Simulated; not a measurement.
# N2SiO6, BLYP: a self-consistent calculation at fixed positions

Program: an electronic-structure code (development build), plane waves with its own PAW datasets. The cell is a known structure type with other elements put in, at an estimated volume. It was generated, and needn't be a real material.

## Input

Lengths are in Å, energies in eV and positions fractional. Keys for the starting density, mixing and convergence are left out.

```yaml
crystal:
  lattice:
    - [2.737611, 4.741681, 0.0]
    - [-2.737611, 4.741681, 0.0]
    - [0.0, 0.0, 4.539966]
  atoms:
    - { symbol: "N", position: [0.33333, 0.33334, 0.33] }
    - { symbol: "N", position: [0.66667, 0.66666, 0.67] }
    - { symbol: Si, position: [0.0, 0.0, 0.0] }
    - { symbol: O, position: [0.139, 0.722, 0.799] }
    - { symbol: O, position: [0.139, 0.139, 0.799] }
    - { symbol: O, position: [0.722, 0.139, 0.799] }
    - { symbol: O, position: [0.861, 0.278, 0.201] }
    - { symbol: O, position: [0.278, 0.861, 0.201] }
    - { symbol: O, position: [0.861, 0.861, 0.201] }
kpoints:
  mp_grid: { grid: [4, 4, 4], shift: [0.0, 0.0, 0.0] }
magnetization:
  spin_polarized: false
scf:
  occupations: { method: fermi_dirac }
  lower_state_search: "off"
hamiltonian:
  pseudopotentials: { kind: paw }
  xc: blyp
basis:
  ecutwfc: 420
```

## Result

- Free energy: -4794.3652 eV per cell, -532.7072 eV per atom (its zero depends on the PAW datasets)
- Energy extrapolated to zero smearing: -4794.1156 eV per cell
- Valence electrons: 50
- k-points at the start of the run: 13
- Spin: not polarised

Electrons near each atom are the smooth valence density's integral over a sphere (radii in Å: N 1.02, Si 1.40, O 0.95). The spheres may overlap, only waves up to 11 Å⁻¹ are summed, and the values aren't ionic charges.

| Atom | Electrons |
|---|---|
| N 1 | 3.87 |
| N 2 | 3.87 |
| Si 3 | 10.38 |
| O 4 | 5.47 |
| O 5 | 5.47 |
| O 6 | 5.47 |
| O 7 | 5.47 |
| O 8 | 5.47 |
| O 9 | 5.47 |

Long-wave Fourier components of the smooth valence density, as its integral over the cell times exp(-iG·r), in electrons:

| h k l | d, Å | Re | Im |
|---|---|---|---|
| 0 1 0 | 4.742 | 9.84 | 0.00 |
| 1 0 0 | 4.742 | 9.84 | 0.00 |
| 1 1 0 | 4.742 | 9.84 | 0.00 |
| 0 0 1 | 4.540 | 7.75 | 0.00 |
| 0 1 1 | 3.279 | 5.84 | 0.00 |
| 0 1 -1 | 3.279 | 6.03 | 0.00 |
| 1 0 1 | 3.279 | 5.84 | 0.00 |
| 1 0 -1 | 3.279 | 6.03 | 0.00 |
| 1 1 1 | 3.279 | 6.03 | 0.00 |
| 1 1 -1 | 3.279 | 5.84 | 0.00 |
| 1 2 0 | 2.738 | 0.49 | 0.00 |
| 1 -1 0 | 2.738 | 0.49 | 0.00 |
| 2 1 0 | 2.738 | 0.49 | 0.00 |
| 0 2 0 | 2.371 | -11.0 | 0.00 |

This state isn't known to be the ground state.
